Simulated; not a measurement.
# CaSb2O6, r2SCAN0: a self-consistent calculation at fixed positions

Program: an electronic-structure code (development build), plane waves with its own PAW datasets. The cell is strained, with displaced atoms. It was generated, and needn't be a real material.

## Input

Lengths are in Å, energies in eV and positions fractional. Keys for the starting density, mixing and convergence are left out.

```yaml
crystal:
  lattice:
    - [5.132207, -0.05316, 0.022374]
    - [-2.612141, 4.389923, 0.011627]
    - [0.021441, 0.025246, 5.233421]
  atoms:
    - { symbol: Ca, position: [0.966261, 0.988107, 0.010222] }
    - { symbol: Sb, position: [0.345849, 0.674674, 0.518056] }
    - { symbol: Sb, position: [0.671122, 0.310923, 0.506984] }
    - { symbol: O, position: [0.429368, 0.009207, 0.274507] }
    - { symbol: O, position: [0.019229, 0.382884, 0.290999] }
    - { symbol: O, position: [0.609735, 0.594507, 0.293155] }
    - { symbol: O, position: [0.007234, 0.606937, 0.692074] }
    - { symbol: O, position: [0.669576, 0.999175, 0.697768] }
    - { symbol: O, position: [0.350704, 0.359745, 0.755997] }
kpoints:
  mp_grid: { grid: [3, 3, 2], shift: [0, 0, 0] }
magnetization:
  spin_polarized: false
scf:
  occupations: { method: cold, width: 0.0193 }
hamiltonian:
  pseudopotentials: { kind: paw }
  xc: r2scan0
basis:
  ecutwfc: 500
```

## Result

The hybrid ran on the mesh above. Its free energy and density were then corrected to a 4×4×4 mesh, by adding the change that an r2SCAN run showed between the two meshes.

- Free energy: -18229.4498 eV per cell, -2025.4944 eV per atom (its zero depends on the PAW datasets)
- Valence electrons: 76
- k-points at the start of the run: 10
- Spin: not polarised

Electrons near each atom are the smooth valence density's integral over a sphere (radii in Å: Ca 1.40, Sb 1.40, O 0.95). The spheres may overlap, only waves up to 11 Å⁻¹ are summed, and the values aren't ionic charges.

| Atom | Electrons |
|---|---|
| Ca 1 | 8.41 |
| Sb 2 | 14.40 |
| Sb 3 | 14.42 |
| O 4 | 5.88 |
| O 5 | 5.87 |
| O 6 | 5.84 |
| O 7 | 5.99 |
| O 8 | 5.96 |
| O 9 | 5.73 |

Long-wave Fourier components of the smooth valence density, as the integral over the cell of the density times exp(-iG·r), in electrons:

| h k l | d, Å | Re | Im |
|---|---|---|---|
| 0 0 1 | 5.233 | -23.2 | 1.06 |
| 1 -1 0 | 4.464 | -9.58 | 5.10 |
| 1 0 0 | 4.383 | -8.47 | 2.68 |
| 0 1 0 | 4.362 | -7.37 | -1.63 |
| 1 -1 1 | 3.400 | 17.7 | -0.51 |
| 1 -1 -1 | 3.392 | 20.5 | -1.44 |
| 1 0 1 | 3.381 | 16.2 | 0.44 |
| 0 1 1 | 3.368 | 14.3 | -0.71 |
| 1 0 -1 | 3.340 | 13.9 | -2.63 |
| 0 1 -1 | 3.334 | 15.1 | 0.23 |
| 0 0 2 | 2.616 | -1.11 | -2.59 |
| 2 -1 0 | 2.566 | 9.14 | -0.18 |
| 1 -2 0 | 2.553 | 9.08 | 0.48 |
| 1 1 0 | 2.508 | 7.63 | 3.62 |

This state isn't known to be the ground state.
